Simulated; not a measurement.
# O8Mo2Cu2, PBE +U: a self-consistent calculation at fixed positions

Program: an electronic-structure code (development build), plane waves with its own PAW datasets. The cell matches entry 1535336 of the Crystallography Open Database, at 0.966 times its volume per atom.

## Input

Lengths are in Å, energies in eV and positions fractional. Keys for the starting density, mixing and convergence are left out.

```yaml
crystal:
  lattice:
    - [4.68200755, 0.0, 0.0]
    - [-0.2145187, 4.81106276, 0.0]
    - [-0.90830907, 0.06410256, 5.72414615]
  atoms:
    - { symbol: O, position: [0.7872, 0.5738, 0.3783], spin: 0.0 }
    - { symbol: O, position: [0.2128, 0.4262, 0.6217], spin: 0.0 }
    - { symbol: Mo, position: [0.03598, 0.25649, 0.32487], spin: 2.0 }
    - { symbol: Mo, position: [0.96402, 0.74351, 0.67513], spin: 2.0 }
    - { symbol: O, position: [0.2202, 0.953, 0.4055], spin: 0.0 }
    - { symbol: O, position: [0.7798, 0.047, 0.5945], spin: 0.0 }
    - { symbol: Cu, position: [0.48962, 0.24404, 0.84441], spin: 1.0 }
    - { symbol: Cu, position: [0.51038, 0.75596, 0.15559], spin: 1.0 }
    - { symbol: O, position: [0.2496, 0.4282, 0.1465], spin: 0.0 }
    - { symbol: O, position: [0.7504, 0.5718, 0.8535], spin: 0.0 }
    - { symbol: O, position: [0.7348, 0.1009, 0.1212], spin: 0.0 }
    - { symbol: O, position: [0.2652, 0.8991, 0.8788], spin: 0.0 }
kpoints:
  mp_grid: { grid: [4, 4, 3], shift: [0.5, 0.0, 0.5] }
magnetization:
  spin_polarized: true
scf:
  occupations: { method: fermi_dirac, width: 0.0297 }
hamiltonian:
  pseudopotentials: { kind: paw }
  xc: pbe
  hubbard:
    projectors: all-electron-ortho-atomic
    sites:
      - { species: Cu, l: d, u_eff: 3.99 }
      - { species: Mo, l: d, u_eff: 2.51 }
basis:
  ecutwfc: 420
```

## Result

- Free energy: -27691.7510 eV per cell, -2307.6459 eV per atom (its zero depends on the PAW datasets)
- Energy extrapolated to zero smearing: -27691.7510 eV per cell
- Valence electrons: 114
- k-points at the start of the run: 24 (the crystal's symmetry wasn't imposed)
- Spin: collinear
- Total spin moment of the cell: about 0.0 μB

Electrons near each atom are the smooth valence density's integral over a sphere (radii in Å: O 0.95, Mo 1.40, Cu 1.40). The spheres may overlap, only waves up to 11 Å⁻¹ are summed, and the values aren't ionic charges. The spin moments are the program's own, from other spheres that don't overlap.

| Atom | Electrons | Spin moment, μB |
|---|---|---|
| O 1 | 5.79 | -0.05 |
| O 2 | 5.79 | 0.05 |
| Mo 3 | 14.26 | -0.01 |
| Mo 4 | 14.26 | 0.01 |
| O 5 | 5.77 | 0.00 |
| O 6 | 5.77 | 0.00 |
| Cu 7 | 19.01 | 0.64 |
| Cu 8 | 19.01 | -0.64 |
| O 9 | 5.80 | -0.04 |
| O 10 | 5.80 | 0.04 |
| O 11 | 5.78 | -0.01 |
| O 12 | 5.78 | 0.01 |

Long-wave Fourier components of the smooth valence density, as the integral over the cell of the density times exp(-iG·r), in electrons:

| h k l | d, Å | Re | Im |
|---|---|---|---|
| 0 0 1 | 5.724 | 6.57 | 0.00 |
| 0 1 0 | 4.811 | 0.07 | 0.00 |
| 1 0 0 | 4.620 | -9.60 | 0.00 |
| 1 0 -1 | 3.905 | -28.0 | 0.00 |
| 0 1 1 | 3.703 | 7.06 | 0.00 |
| 0 1 -1 | 3.663 | -7.20 | 0.00 |
| 1 -1 0 | 3.405 | 2.92 | 0.00 |
| 1 0 1 | 3.349 | -29.2 | 0.00 |
| 1 1 0 | 3.264 | -8.34 | 0.00 |
| 1 -1 -1 | 3.099 | -41.2 | 0.00 |
| 1 1 -1 | 2.970 | 35.7 | 0.00 |
| 0 0 2 | 2.862 | -17.4 | 0.00 |
| 1 -1 1 | 2.780 | 31.9 | 0.00 |
| 1 1 1 | 2.718 | -30.3 | 0.00 |

This state isn't known to be the ground state.
